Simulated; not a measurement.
# Mn4Y2, r2SCAN: a self-consistent calculation at fixed positions

Program: an electronic-structure code (development build), plane waves with its own PAW datasets. The cell matches entry 1538709 of the Crystallography Open Database, at 1.010 times its volume per atom.

## Input

Lengths are in Å, energies in eV and positions fractional. Keys for the starting density, mixing and convergence are left out.

```yaml
crystal:
  lattice:
    - [0.0, 3.842364, 3.842364]
    - [3.842364, 0.0, 3.842364]
    - [3.842364, 3.842364, 0.0]
  atoms:
    - { symbol: Mn, position: [0.625, 0.625, 0.625] }
    - { symbol: Mn, position: [0.125, 0.625, 0.625] }
    - { symbol: Mn, position: [0.625, 0.625, 0.125] }
    - { symbol: Mn, position: [0.625, 0.125, 0.625] }
    - { symbol: "Y", position: [0.0, 0.0, 0.0] }
    - { symbol: "Y", position: [0.25, 0.25, 0.25] }
kpoints:
  mp_grid: { grid: [4, 4, 4], shift: [0.0, 0.0, 0.0] }
magnetization:
  spin_polarized: false
scf:
  occupations: { method: fermi_dirac, width: 0.0548 }
  lower_state_search: "off"
hamiltonian:
  pseudopotentials: { kind: paw }
  xc: r2scan
basis:
  ecutwfc: 500
```

## Result

- Free energy: -23330.7488 eV per cell, -3888.4581 eV per atom (its zero depends on the PAW datasets)
- Energy extrapolated to zero smearing: -23330.6974 eV per cell
- Valence electrons: 82
- k-points at the start of the run: 8
- Spin: not polarised

Electrons near each atom are the smooth valence density's integral over a sphere (radii in Å: Mn 1.40, Y 1.40). The spheres may overlap, only waves up to 11 Å⁻¹ are summed, and the values aren't ionic charges.

| Atom | Electrons |
|---|---|
| Mn 1 | 14.34 |
| Mn 2 | 14.34 |
| Mn 3 | 14.34 |
| Mn 4 | 14.34 |
| Y 5 | 8.87 |
| Y 6 | 8.87 |

Long-wave Fourier components of the smooth valence density, as its integral over the cell times exp(-iG·r), in electrons:

| h k l | d, Å | Re | Im |
|---|---|---|---|
| 0 1 0 | 4.437 | -10.2 | 10.2 |
| 1 0 0 | 4.437 | -10.2 | 10.2 |
| 0 0 1 | 4.437 | -10.2 | 10.2 |
| 1 1 1 | 4.437 | -10.2 | -10.2 |
| 1 -1 0 | 2.717 | 9.19 | 0.00 |
| 0 1 -1 | 2.717 | 9.19 | 0.00 |
| 1 0 -1 | 2.717 | 9.19 | 0.00 |
| 1 2 1 | 2.717 | 9.19 | 0.00 |
| 2 1 1 | 2.717 | 9.19 | 0.00 |
| 1 1 2 | 2.717 | 9.19 | 0.00 |
| 0 2 1 | 2.317 | 15.8 | 15.8 |
| 1 2 0 | 2.317 | 15.8 | 15.8 |
| 1 -1 1 | 2.317 | 15.8 | -15.8 |
| 1 -1 -1 | 2.317 | 15.8 | 15.8 |

This state isn't known to be the ground state.
